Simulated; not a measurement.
# CdMgZr2O6, a composed functional: a self-consistent calculation at fixed positions

Program: an electronic-structure code (development build), plane waves with its own PAW datasets. The cell is a known structure type with other elements put in, at an estimated volume. It was generated, and needn't be a real material.

## Input

Lengths are in Å, energies in eV and positions fractional. Keys for the starting density, mixing and convergence are left out.

```yaml
crystal:
  lattice:
    - [2.574217, 4.458671, 0.0]
    - [-2.574217, 4.458671, 0.0]
    - [0.0, -2.972447, 5.619057]
  atoms:
    - { symbol: Cd, position: [0.0, 0.0, 0.0] }
    - { symbol: Mg, position: [0.5, 0.5, 0.5] }
    - { symbol: Zr, position: [0.2435, 0.2435, 0.7305] }
    - { symbol: Zr, position: [0.7565, 0.7565, 0.2695] }
    - { symbol: O, position: [0.7618, 0.7662, 0.8367] }
    - { symbol: O, position: [0.3087, 0.7618, 0.8367] }
    - { symbol: O, position: [0.7662, 0.3087, 0.8367] }
    - { symbol: O, position: [0.2382, 0.2338, 0.1633] }
    - { symbol: O, position: [0.6913, 0.2382, 0.1633] }
    - { symbol: O, position: [0.2338, 0.6913, 0.1633] }
kpoints:
  mp_grid: { grid: [3, 3, 2], shift: [0, 0, 0] }
magnetization:
  spin_polarized: false
scf:
  occupations: { method: fermi_dirac }
hamiltonian:
  pseudopotentials: { kind: paw }
  xc:
    exchange: pbe
    correlation: pbe
    exx: { coeff: 0.14, omega: 0.292 }
basis:
  ecutwfc: 420
```

## Result

The hybrid ran on the mesh above. Its free energy and density were then corrected to a 4×4×3 mesh, by adding the change that a PBE run showed between the two meshes.

- Free energy: -21941.7958 eV per cell, -2194.1796 eV per atom (its zero depends on the PAW datasets)
- Valence electrons: 90
- k-points at the start of the run: 10
- Spin: not polarised

Electrons near each atom are the smooth valence density's integral over a sphere (radii in Å: Cd 1.40, Mg 1.40, Zr 1.40, O 0.95). The spheres may overlap, only waves up to 11 Å⁻¹ are summed, and the values aren't ionic charges.

| Atom | Electrons |
|---|---|
| Cd 1 | 21.04 |
| Mg 2 | 9.01 |
| Zr 3 | 9.48 |
| Zr 4 | 9.48 |
| O 5 | 5.64 |
| O 6 | 5.64 |
| O 7 | 5.64 |
| O 8 | 5.64 |
| O 9 | 5.64 |
| O 10 | 5.64 |

Long-wave Fourier components of the smooth valence density, as its integral over the cell times exp(-iG·r), in electrons:

| h k l | d, Å | Re | Im |
|---|---|---|---|
| 0 0 1 | 5.619 | 23.8 | 0.00 |
| 1 0 0 | 4.310 | 6.63 | 0.00 |
| 0 1 0 | 4.310 | 6.63 | 0.00 |
| 1 1 -1 | 4.310 | 6.64 | 0.00 |
| 0 1 -1 | 3.941 | 16.8 | 0.00 |
| 1 0 -1 | 3.941 | 16.8 | 0.00 |
| 1 1 0 | 3.941 | 16.8 | 0.00 |
| 0 1 1 | 3.063 | 23.1 | 0.00 |
| 1 0 1 | 3.063 | 23.1 | 0.00 |
| 1 1 -2 | 3.063 | 23.1 | 0.00 |
| 0 0 2 | 2.809 | -2.79 | 0.00 |
| 0 1 -2 | 2.689 | 16.0 | 0.00 |
| 1 0 -2 | 2.689 | 16.0 | 0.00 |
| 1 1 1 | 2.689 | 16.0 | 0.00 |

This state isn't known to be the ground state.
